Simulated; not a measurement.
# Se4Y4F4, r2SCAN: a self-consistent calculation at fixed positions

Program: an electronic-structure code (development build), plane waves with its own PAW datasets. The cell is a slab in vacuum. It was generated, and needn't be a real material.

## Input

Lengths are in Å, energies in eV and positions fractional. Keys for the starting density, mixing and convergence are left out.

```yaml
crystal:
  lattice:
    - [4.130443, 0.0, 0.0]
    - [-0.089536, -6.415295, 0.0]
    - [0.0, 0.0, 26.55186772]
  atoms:
    - { symbol: Se, position: [0.237957, 0.193388, 0.51454285] }
    - { symbol: Se, position: [0.756854, 0.772863, 0.56887939] }
    - { symbol: Se, position: [0.15748, 0.259756, 0.32012814] }
    - { symbol: Se, position: [0.678454, 0.67983, 0.37784551] }
    - { symbol: "Y", position: [0.323026, 0.019925, 0.4115809] }
    - { symbol: "Y", position: [0.752495, 0.963008, 0.67987186] }
    - { symbol: "Y", position: [0.234818, 0.423407, 0.59301558] }
    - { symbol: "Y", position: [0.752745, 0.543542, 0.47595736] }
    - { symbol: F, position: [0.750875, 0.114361, 0.52673462] }
    - { symbol: F, position: [0.29865, 0.866528, 0.55325592] }
    - { symbol: F, position: [0.770566, 0.407586, 0.34687411] }
    - { symbol: F, position: [0.244133, 0.580424, 0.36708074] }
kpoints:
  mp_grid: { grid: [4, 3, 1], shift: [0.0, 0.0, 0.0] }
magnetization:
  spin_polarized: false
scf:
  occupations: { method: fermi_dirac, width: 0.0472 }
  lower_state_search: "off"
hamiltonian:
  pseudopotentials: { kind: paw }
  xc: r2scan
efield:
  axis: 3
  dipole_correction: true
basis:
  ecutwfc: 500
```

## Result

- Free energy: -40584.6222 eV per cell, -3382.0519 eV per atom (its zero depends on the PAW datasets)
- Energy extrapolated to zero smearing: -40584.5844 eV per cell
- Valence electrons: 136
- k-points at the start of the run: 7
- Spin: not polarised

Electrons near each atom are the smooth valence density's integral over a sphere (radii in Å: Se 1.40, Y 1.40, F 0.96). The spheres may overlap, only waves up to 11 Å⁻¹ are summed, and the values aren't ionic charges.

| Atom | Electrons |
|---|---|
| Se 1 | 15.16 |
| Se 2 | 15.05 |
| Se 3 | 14.83 |
| Se 4 | 15.30 |
| Y 5 | 8.71 |
| Y 6 | 8.59 |
| Y 7 | 8.79 |
| Y 8 | 8.75 |
| F 9 | 6.72 |
| F 10 | 6.71 |
| F 11 | 6.72 |
| F 12 | 6.71 |

Long-wave Fourier components of the smooth valence density, as the integral over the cell of the density times exp(-iG·r), in electrons:

| h k l | d, Å | Re | Im |
|---|---|---|---|
| 0 0 1 | 26.552 | -104 | -16.3 |
| 0 0 2 | 13.276 | 37.0 | 14.4 |
| 0 0 3 | 8.851 | 12.0 | 7.89 |
| 0 0 4 | 6.638 | -16.9 | -34.7 |
| 0 1 0 | 6.415 | -0.94 | -1.23 |
| 0 1 1 | 6.236 | -10.3 | 15.4 |
| 0 1 -1 | 6.236 | 9.61 | -19.5 |
| 0 1 2 | 5.776 | 11.2 | -13.4 |
| 0 1 -2 | 5.776 | -1.32 | 23.7 |
| 0 0 5 | 5.310 | -3.20 | 46.4 |
| 0 1 3 | 5.194 | -6.01 | 7.67 |
| 0 1 -3 | 5.194 | -18.3 | -1.58 |
| 0 1 4 | 4.613 | 6.86 | -13.5 |
| 0 1 -4 | 4.613 | 26.1 | -29.6 |

This state isn't known to be the ground state.
